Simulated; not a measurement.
# In2S4Hg2, r2SCAN: a self-consistent calculation at fixed positions

Program: an electronic-structure code (development build), plane waves with its own PAW datasets. The cell is a known structure type with other elements put in, at an estimated volume, with no exact symmetry. It was generated, and needn't be a real material.

## Input

Lengths are in Å, energies in eV and positions fractional. Keys for the starting density, mixing and convergence are left out.

```yaml
crystal:
  lattice:
    - [-3.83816057, 3.84341164, 3.26926706]
    - [3.8291792, -3.84644922, 3.26225235]
    - [3.84288912, 3.85117777, -3.27285104]
  atoms:
    - { symbol: In, position: [0.749402, 0.252076, 0.492117] }
    - { symbol: In, position: [0.243276, 0.743887, 0.503479] }
    - { symbol: S, position: [0.677429, 0.182253, 0.852183] }
    - { symbol: S, position: [0.177113, 0.319871, 0.504644] }
    - { symbol: S, position: [0.330614, 0.838801, 0.163924] }
    - { symbol: S, position: [0.820346, 0.669587, 0.484176] }
    - { symbol: Hg, position: [0.250261, 0.244836, 0.992362] }
    - { symbol: Hg, position: [0.742518, 0.750861, 0.999982] }
kpoints:
  mp_grid: { grid: [4, 4, 4], shift: [0.0, 0.0, 0.0] }
magnetization:
  spin_polarized: false
scf:
  occupations: { method: tetrahedron }
  lower_state_search: "off"
hamiltonian:
  pseudopotentials: { kind: paw }
  xc: r2scan
basis:
  ecutwfc: 500
```

## Result

- Free energy: -42504.7145 eV per cell, -5313.0893 eV per atom (its zero depends on the PAW datasets)
- Valence electrons: 90
- k-points at the start of the run: 36
- Spin: not polarised

Electrons near each atom are the smooth valence density's integral over a sphere (radii in Å: In 1.40, S 1.32, Hg 1.40). The spheres may overlap, only waves up to 11 Å⁻¹ are summed, and the values aren't ionic charges.

| Atom | Electrons |
|---|---|
| In 1 | 11.51 |
| In 2 | 11.48 |
| S 3 | 5.22 |
| S 4 | 5.24 |
| S 5 | 5.29 |
| S 6 | 5.28 |
| Hg 7 | 18.40 |
| Hg 8 | 18.40 |

Long-wave Fourier components of the smooth valence density, as its integral over the cell times exp(-iG·r), in electrons:

| h k l | d, Å | Re | Im |
|---|---|---|---|
| 0 0 1 | 5.436 | 8.83 | -0.08 |
| 1 -1 0 | 5.430 | 9.21 | -0.43 |
| 0 1 -1 | 4.982 | 0.44 | 0.07 |
| 1 0 -1 | 4.980 | -2.84 | 0.21 |
| 1 0 0 | 4.977 | -0.66 | 0.13 |
| 0 1 0 | 4.967 | 0.27 | -0.41 |
| 1 -1 1 | 3.847 | 38.6 | 1.44 |
| 1 -1 -1 | 3.836 | 39.5 | -0.63 |
| 1 1 -1 | 3.266 | -30.6 | -0.89 |
| 0 1 -2 | 3.047 | -9.47 | -0.07 |
| 1 0 -2 | 3.044 | 7.89 | 0.27 |
| 2 -1 0 | 3.042 | 5.91 | -0.11 |
| 1 0 1 | 3.042 | -7.19 | 0.33 |
| 1 -2 1 | 3.041 | 7.73 | 0.03 |

This state isn't known to be the ground state.
